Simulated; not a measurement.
# HoTe, PBE0: a self-consistent calculation at fixed positions

Program: an electronic-structure code (development build), plane waves with its own PAW datasets. The cell matches entry 9008649 of the Crystallography Open Database, at 1.019 times its volume per atom.

## Input

Lengths are in Å, energies in eV and positions fractional. Keys for the starting density, mixing and convergence are left out.

```yaml
crystal:
  lattice:
    - [0.0, 3.04315999, 3.04315999]
    - [3.04315999, 0.0, 3.04315999]
    - [3.04315999, 3.04315999, 0.0]
  atoms:
    - { symbol: Ho, position: [0.0, 0.0, 0.0], spin: 4.0 }
    - { symbol: Te, position: [0.5, 0.5, 0.5], spin: 0.0 }
kpoints:
  mp_grid: { grid: [3, 3, 3], shift: [0, 0, 0] }
magnetization:
  spin_polarized: true
scf:
  occupations: { method: fermi_dirac }
hamiltonian:
  pseudopotentials: { kind: paw }
  xc: pbe0
basis:
  ecutwfc: 420
```

## Result

The hybrid ran on the mesh above. Its free energy and density were then corrected to a 5×5×5 mesh, by adding the change that a PBE run showed between the two meshes.

- Free energy: -18304.2458 eV per cell, -9152.1229 eV per atom (its zero depends on the PAW datasets)
- Valence electrons: 37
- Spin: collinear
- Total spin moment of the cell: about 4.5 μB

Electrons near each atom are the smooth valence density's integral over a sphere (radii in Å: Ho 1.40, Te 1.40). The spheres may overlap, only waves up to 11 Å⁻¹ are summed, and the values aren't ionic charges. The spin moments are the program's own, from other spheres that don't overlap.

| Atom | Electrons | Spin moment, μB |
|---|---|---|
| Ho 1 | 18.75 | 4.22 |
| Te 2 | 14.33 | -0.01 |

Long-wave Fourier components of the smooth valence density, as its integral over the cell times exp(-iG·r), in electrons:

| h k l | d, Å | Re | Im |
|---|---|---|---|
| 0 0 1 | 3.514 | 4.06 | 0.00 |
| 0 1 0 | 3.514 | 4.06 | 0.00 |
| 1 0 0 | 3.514 | 4.06 | 0.00 |
| 1 1 1 | 3.514 | 4.06 | 0.00 |
| 0 1 1 | 3.043 | 23.0 | 0.00 |
| 1 0 1 | 3.043 | 23.0 | 0.00 |
| 1 1 0 | 3.043 | 23.0 | 0.00 |
| 0 1 -1 | 2.152 | 16.6 | 0.00 |
| 1 0 -1 | 2.152 | 16.6 | 0.00 |
| 1 1 2 | 2.152 | 16.6 | 0.00 |
| 1 2 1 | 2.152 | 16.6 | 0.00 |
| 1 -1 0 | 2.152 | 16.6 | 0.00 |
| 2 1 1 | 2.152 | 16.6 | 0.00 |
| 0 1 2 | 1.835 | 3.06 | 0.00 |

This state isn't known to be the ground state. A hybrid can settle in a wrong state on a partly filled d or f shell, so these values are doubtful.
